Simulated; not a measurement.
# CaGeN2, PBE: a self-consistent calculation at fixed positions

Program: an electronic-structure code (development build), plane waves with its own PAW datasets. The cell is a known structure type with other elements put in, at an estimated volume. It was generated, and needn't be a real material.

## Input

Lengths are in Å, energies in eV and positions fractional. Keys for the starting density, mixing and convergence are left out.

```yaml
crystal:
  lattice:
    - [1.532888, -3.810287, 0.0]
    - [0.0, 2.213485, -3.459555]
    - [3.969168, 3.810287, 0.0]
  atoms:
    - { symbol: Ca, position: [0.0, 0.0, 0.0] }
    - { symbol: Ge, position: [0.5, 0.5, 0.5] }
    - { symbol: "N", position: [0.37, 0.63, 0.11] }
    - { symbol: "N", position: [0.63, 0.37, 0.89] }
kpoints:
  mp_grid: { grid: [5, 5, 4], shift: [0.5, 0.5, 0.0] }
magnetization:
  spin_polarized: false
scf:
  occupations: { method: cold, width: 0.236 }
  lower_state_search: "off"
hamiltonian:
  pseudopotentials: { kind: paw }
  xc: pbe
basis:
  ecutwfc: 420
```

## Result

- Free energy: -6878.2146 eV per cell, -1719.5536 eV per atom (its zero depends on the PAW datasets)
- Energy extrapolated to zero smearing: -6878.2218 eV per cell
- Valence electrons: 34
- k-points at the start of the run: 33
- Spin: not polarised

Electrons near each atom are the smooth valence density's integral over a sphere (radii in Å: Ca 1.40, Ge 1.40, N 1.02). The spheres may overlap, only waves up to 11 Å⁻¹ are summed, and the values aren't ionic charges.

| Atom | Electrons |
|---|---|
| Ca 1 | 8.58 |
| Ge 2 | 13.05 |
| N 3 | 4.61 |
| N 4 | 4.61 |

Long-wave Fourier components of the smooth valence density, as the integral over the cell of the density times exp(-iG·r), in electrons:

| h k l | d, Å | Re | Im |
|---|---|---|---|
| 0 0 1 | 4.965 | 2.85 | 0.00 |
| 1 0 0 | 3.460 | -9.25 | 0.00 |
| 1 -1 -1 | 3.460 | -9.25 | 0.00 |
| 0 1 0 | 3.460 | -9.25 | 0.00 |
| 1 0 -1 | 3.210 | 15.5 | 0.00 |
| 1 -1 0 | 3.210 | 15.5 | 0.00 |
| 0 1 1 | 3.210 | 15.5 | 0.00 |
| 1 0 1 | 2.572 | 7.90 | 0.00 |
| 0 1 -1 | 2.572 | 7.90 | 0.00 |
| 1 -1 -2 | 2.572 | 7.90 | 0.00 |
| 0 0 2 | 2.482 | 14.2 | 0.00 |
| 1 0 -2 | 2.284 | -0.69 | 0.00 |
| 0 1 2 | 2.284 | -0.69 | 0.00 |
| 1 -1 1 | 2.284 | -0.68 | 0.00 |

This state isn't known to be the ground state.
